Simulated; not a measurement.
# Ag3Ge3Er3, PBE: a self-consistent calculation at fixed positions

Program: an electronic-structure code (development build), plane waves with its own PAW datasets. The cell is strained, with displaced atoms. It was generated, and needn't be a real material.

## Input

Lengths are in Å, energies in eV and positions fractional. Keys for the starting density, mixing and convergence are left out.

```yaml
crystal:
  lattice:
    - [3.462361, 6.254607, 0.023004]
    - [-3.410677, 6.224767, 0.098118]
    - [-0.044298, 0.041241, 4.258168]
  atoms:
    - { symbol: Ag, position: [0.269538, 0.713739, 0.523763] }
    - { symbol: Ag, position: [0.755483, 0.022399, 0.50026] }
    - { symbol: Ag, position: [0.003302, 0.20948, 0.562489] }
    - { symbol: Ge, position: [0.99152, 0.00535, 0.989663] }
    - { symbol: Ge, position: [0.319639, 0.374783, 0.506892] }
    - { symbol: Ge, position: [0.706239, 0.606311, 0.476412] }
    - { symbol: Er, position: [0.548046, 0.459109, 0.999069] }
    - { symbol: Er, position: [0.402474, 0.992976, 0.993658] }
    - { symbol: Er, position: [0.98295, 0.636011, 0.973348] }
kpoints:
  mp_grid: { grid: [3, 3, 4], shift: [0.0, 0.5, 0.0] }
magnetization:
  spin_polarized: false
scf:
  occupations: { method: methfessel_paxton, width: 0.0943 }
  lower_state_search: "off"
hamiltonian:
  pseudopotentials: { kind: paw }
  xc: pbe
basis:
  ecutwfc: 420
```

## Result

- Free energy: -71916.2016 eV per cell, -7990.6891 eV per atom (its zero depends on the PAW datasets)
- Energy extrapolated to zero smearing: -71916.2000 eV per cell
- Valence electrons: 165
- k-points at the start of the run: 19
- Spin: not polarised

Electrons near each atom are the smooth valence density's integral over a sphere (radii in Å: Ag 1.40, Ge 1.40, Er 1.40). The spheres may overlap, only waves up to 11 Å⁻¹ are summed, and the values aren't ionic charges.

| Atom | Electrons |
|---|---|
| Ag 1 | 18.41 |
| Ag 2 | 18.17 |
| Ag 3 | 18.28 |
| Ge 4 | 13.25 |
| Ge 5 | 13.24 |
| Ge 6 | 13.08 |
| Er 7 | 20.14 |
| Er 8 | 19.98 |
| Er 9 | 20.11 |

Long-wave Fourier components of the smooth valence density, as its integral over the cell times exp(-iG·r), in electrons:

| h k l | d, Å | Re | Im |
|---|---|---|---|
| 1 1 0 | 6.239 | 17.1 | 2.95 |
| 1 0 0 | 6.042 | 4.17 | -2.14 |
| 0 1 0 | 5.997 | -1.14 | 6.76 |
| 0 0 1 | 4.257 | -3.84 | 11.4 |
| 2 1 0 | 3.572 | -2.53 | 4.12 |
| 1 1 1 | 3.549 | -7.60 | -0.43 |
| 1 2 0 | 3.544 | -11.6 | -9.14 |
| 0 1 1 | 3.518 | 4.82 | 11.5 |
| 1 0 -1 | 3.495 | -10.5 | -10.7 |
| 1 1 -1 | 3.485 | -10.8 | -4.53 |
| 1 0 1 | 3.465 | -2.31 | 5.31 |
| 1 -1 0 | 3.436 | 9.24 | 0.23 |
| 0 1 -1 | 3.426 | -0.07 | 8.78 |
| 2 2 0 | 3.119 | 3.80 | 0.56 |

This state isn't known to be the ground state.
